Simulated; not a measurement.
# TiMn3N, a composed functional: a self-consistent calculation at fixed positions

Program: an electronic-structure code (development build), plane waves with its own PAW datasets. The cell is a known structure type with other elements put in, at an estimated volume. It was generated, and needn't be a real material.

## Input

Lengths are in Å, energies in eV and positions fractional. Keys for the starting density, mixing and convergence are left out.

```yaml
crystal:
  lattice:
    - [3.939326, 0.0, 0.0]
    - [0.0, 3.939326, 0.0]
    - [0.0, 0.0, 3.939326]
  atoms:
    - { symbol: Ti, position: [0.0, 0.0, 0.0], spin: 1.0 }
    - { symbol: Mn, position: [0.0, 0.5, 0.5], spin: 4.5 }
    - { symbol: Mn, position: [0.5, 0.0, 0.5], spin: 4.5 }
    - { symbol: Mn, position: [0.5, 0.5, 0.0], spin: 4.5 }
    - { symbol: "N", position: [0.5, 0.5, 0.5] }
kpoints:
  mp_grid: { grid: [5, 5, 5], shift: [0, 0, 0] }
magnetization:
  spin_polarized: true
scf:
  occupations: { method: gaussian, width: 0.0143 }
hamiltonian:
  pseudopotentials: { kind: paw }
  xc:
    exchange: pbe
    correlation: pbe
    exx: { coeff: 0.49, omega: 0.148 }
basis:
  ecutwfc: 420
```

## Result

- Free energy: -14577.5427 eV per cell, -2915.5085 eV per atom (its zero depends on the PAW datasets)
- Energy extrapolated to zero smearing: -14577.5427 eV per cell
- Valence electrons: 62
- k-points at the start of the run: 10
- Spin: collinear
- Total spin moment of the cell: about 8.6 μB

Electrons near each atom are the smooth valence density's integral over a sphere (radii in Å: Ti 1.40, Mn 1.40, N 1.02). The spheres may overlap, only waves up to 11 Å⁻¹ are summed, and the values aren't ionic charges. The spin moments are the program's own, from other spheres that don't overlap.

| Atom | Electrons | Spin moment, μB |
|---|---|---|
| Ti 1 | 11.07 | -1.96 |
| Mn 2 | 14.86 | 3.54 |
| Mn 3 | 14.88 | 3.50 |
| Mn 4 | 14.85 | 3.55 |
| N 5 | 5.26 | -0.25 |

Long-wave Fourier components of the smooth valence density, as its integral over the cell times exp(-iG·r), in electrons:

| h k l | d, Å | Re | Im |
|---|---|---|---|
| 0 0 1 | 3.939 | -7.07 | 0.00 |
| 0 1 0 | 3.939 | -7.03 | 0.00 |
| 1 0 0 | 3.939 | -7.05 | 0.00 |
| 0 1 1 | 2.785 | 0.16 | 0.00 |
| 0 1 -1 | 2.785 | 0.16 | 0.00 |
| 1 0 1 | 2.785 | 0.18 | 0.00 |
| 1 0 -1 | 2.785 | 0.18 | 0.00 |
| 1 1 0 | 2.785 | 0.16 | 0.00 |
| 1 -1 0 | 2.785 | 0.16 | 0.00 |
| 1 1 1 | 2.274 | 28.4 | 0.00 |
| 1 1 -1 | 2.274 | 28.4 | 0.00 |
| 1 -1 1 | 2.274 | 28.4 | 0.00 |
| 1 -1 -1 | 2.274 | 28.4 | 0.00 |
| 0 0 2 | 1.970 | 29.0 | 0.00 |

This state isn't known to be the ground state.
